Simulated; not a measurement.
# PrAu, a composed functional: a self-consistent calculation at fixed positions

Program: an electronic-structure code (development build), plane waves with its own PAW datasets. The cell is a known structure type with other elements put in, at an estimated volume. It was generated, and needn't be a real material.

## Input

Lengths are in Å, energies in eV and positions fractional. Keys for the starting density, mixing and convergence are left out.

```yaml
crystal:
  lattice:
    - [3.6730749, 0.0, 0.0]
    - [0.0, 3.6730749, 0.0]
    - [0.0, 0.0, 3.6730749]
  atoms:
    - { symbol: Pr, position: [0.5, 0.5, 0.5], spin: 2.0 }
    - { symbol: Au, position: [0.0, 0.0, 0.0], spin: 0.0 }
kpoints:
  mp_grid: { grid: [3, 3, 3], shift: [0, 0, 0] }
magnetization:
  spin_polarized: true
scf:
  occupations: { method: fermi_dirac }
hamiltonian:
  pseudopotentials: { kind: paw }
  xc:
    exchange: hjs_pbesol
    correlation: pbesol
    exx: { coeff: 0.155, omega: 0.196 }
basis:
  ecutwfc: 420
```

## Result

The hybrid ran on the mesh above. Its free energy and density were then corrected to a 5×5×5 mesh, by adding the change that a PBEsol run showed between the two meshes.

- Free energy: -19891.5668 eV per cell, -9945.7834 eV per atom (its zero depends on the PAW datasets)
- Valence electrons: 32
- Spin: collinear
- Total spin moment of the cell: about 2.6 μB

Electrons near each atom are the smooth valence density's integral over a sphere (radii in Å: Pr 1.40, Au 1.40). The spheres may overlap, only waves up to 11 Å⁻¹ are summed, and the values aren't ionic charges. The spin moments are the program's own, from other spheres that don't overlap.

| Atom | Electrons | Spin moment, μB |
|---|---|---|
| Pr 1 | 10.39 | 2.22 |
| Au 2 | 17.90 | 0.12 |

Long-wave Fourier components of the smooth valence density, as its integral over the cell times exp(-iG·r), in electrons:

| h k l | d, Å | Re | Im |
|---|---|---|---|
| 0 0 1 | 3.673 | 6.55 | 0.00 |
| 0 1 0 | 3.673 | 6.57 | 0.00 |
| 1 0 0 | 3.673 | 6.57 | 0.00 |
| 0 1 1 | 2.597 | 14.5 | 0.00 |
| 0 1 -1 | 2.597 | 14.5 | 0.00 |
| 1 0 1 | 2.597 | 14.5 | 0.00 |
| 1 0 -1 | 2.597 | 14.5 | 0.00 |
| 1 1 0 | 2.597 | 14.5 | 0.00 |
| 1 -1 0 | 2.597 | 14.5 | 0.00 |
| 1 1 1 | 2.121 | 4.73 | 0.00 |
| 1 1 -1 | 2.121 | 4.73 | 0.00 |
| 1 -1 1 | 2.121 | 4.73 | 0.00 |
| 1 -1 -1 | 2.121 | 4.73 | 0.00 |
| 0 0 2 | 1.837 | 7.79 | 0.00 |

This state isn't known to be the ground state. An open f shell has many self-consistent states, and a run often ends in a higher one.
